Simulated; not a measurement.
# Pb2Cr4Se8, a composed functional: a self-consistent calculation at fixed positions

Program: an electronic-structure code (development build), plane waves with its own PAW datasets. The cell is a known structure type with other elements put in, at an estimated volume. It was generated, and needn't be a real material.

## Input

Lengths are in Å, energies in eV and positions fractional. Keys for the starting density, mixing and convergence are left out.

```yaml
crystal:
  lattice:
    - [0.0, 5.552944, 5.552944]
    - [5.552944, 0.0, 5.552944]
    - [5.552944, 5.552944, 0.0]
  atoms:
    - { symbol: Pb, position: [0.125, 0.125, 0.125] }
    - { symbol: Pb, position: [0.875, 0.875, 0.875] }
    - { symbol: Cr, position: [0.5, 0.5, 0.5] }
    - { symbol: Cr, position: [0.0, 0.5, 0.5] }
    - { symbol: Cr, position: [0.5, 0.5, 0.0] }
    - { symbol: Cr, position: [0.5, 0.0, 0.5] }
    - { symbol: Se, position: [0.25954, 0.25954, 0.25954] }
    - { symbol: Se, position: [0.27862, 0.74046, 0.74046] }
    - { symbol: Se, position: [0.25954, 0.25954, 0.72138] }
    - { symbol: Se, position: [0.74046, 0.27862, 0.74046] }
    - { symbol: Se, position: [0.72138, 0.25954, 0.25954] }
    - { symbol: Se, position: [0.74046, 0.74046, 0.74046] }
    - { symbol: Se, position: [0.25954, 0.72138, 0.25954] }
    - { symbol: Se, position: [0.74046, 0.74046, 0.27862] }
kpoints:
  mp_grid: { grid: [3, 3, 3], shift: [0.0, 0.0, 0.0] }
magnetization:
  spin_polarized: false
scf:
  occupations: { method: fermi_dirac }
  lower_state_search: "off"
hamiltonian:
  pseudopotentials: { kind: paw }
  xc:
    exchange: { pbe: { weight: 1.0, kappa: 1.072, mu: 0.2513 } }
    correlation: pbesol
basis:
  ecutwfc: 420
```

## Result

- Free energy: -81513.0782 eV per cell, -5822.3627 eV per atom (its zero depends on the PAW datasets)
- Energy extrapolated to zero smearing: -81512.5820 eV per cell
- Valence electrons: 212
- k-points at the start of the run: 4
- Spin: not polarised

Electrons near each atom are the smooth valence density's integral over a sphere (radii in Å: Pb 1.40, Cr 1.40, Se 1.40). The spheres may overlap, only waves up to 11 Å⁻¹ are summed, and the values aren't ionic charges.

| Atom | Electrons |
|---|---|
| Pb 1 | 12.21 |
| Pb 2 | 12.21 |
| Cr 3 | 12.98 |
| Cr 4 | 12.98 |
| Cr 5 | 12.98 |
| Cr 6 | 12.98 |
| Se 7 | 15.06 |
| Se 8 | 15.06 |
| Se 9 | 15.06 |
| Se 10 | 15.06 |
| Se 11 | 15.06 |
| Se 12 | 15.06 |
| Se 13 | 15.06 |
| Se 14 | 15.06 |

Long-wave Fourier components of the smooth valence density, as its integral over the cell times exp(-iG·r), in electrons:

| h k l | d, Å | Re | Im |
|---|---|---|---|
| 0 0 1 | 6.412 | -18.9 | 0.00 |
| 0 1 0 | 6.412 | -18.9 | 0.00 |
| 1 0 0 | 6.412 | -18.9 | 0.00 |
| 1 1 1 | 6.412 | 18.9 | 0.00 |
| 0 1 -1 | 3.926 | 20.0 | 0.00 |
| 1 0 -1 | 3.926 | 20.0 | 0.00 |
| 1 1 2 | 3.926 | -20.0 | 0.00 |
| 1 2 1 | 3.926 | -20.0 | 0.00 |
| 1 -1 0 | 3.926 | 20.0 | 0.00 |
| 2 1 1 | 3.926 | -20.0 | 0.00 |
| 0 1 2 | 3.349 | -28.9 | 0.00 |
| 0 2 1 | 3.349 | -28.9 | 0.00 |
| 1 0 2 | 3.349 | -28.9 | 0.00 |
| 1 2 2 | 3.349 | -28.9 | 0.00 |

This state isn't known to be the ground state.
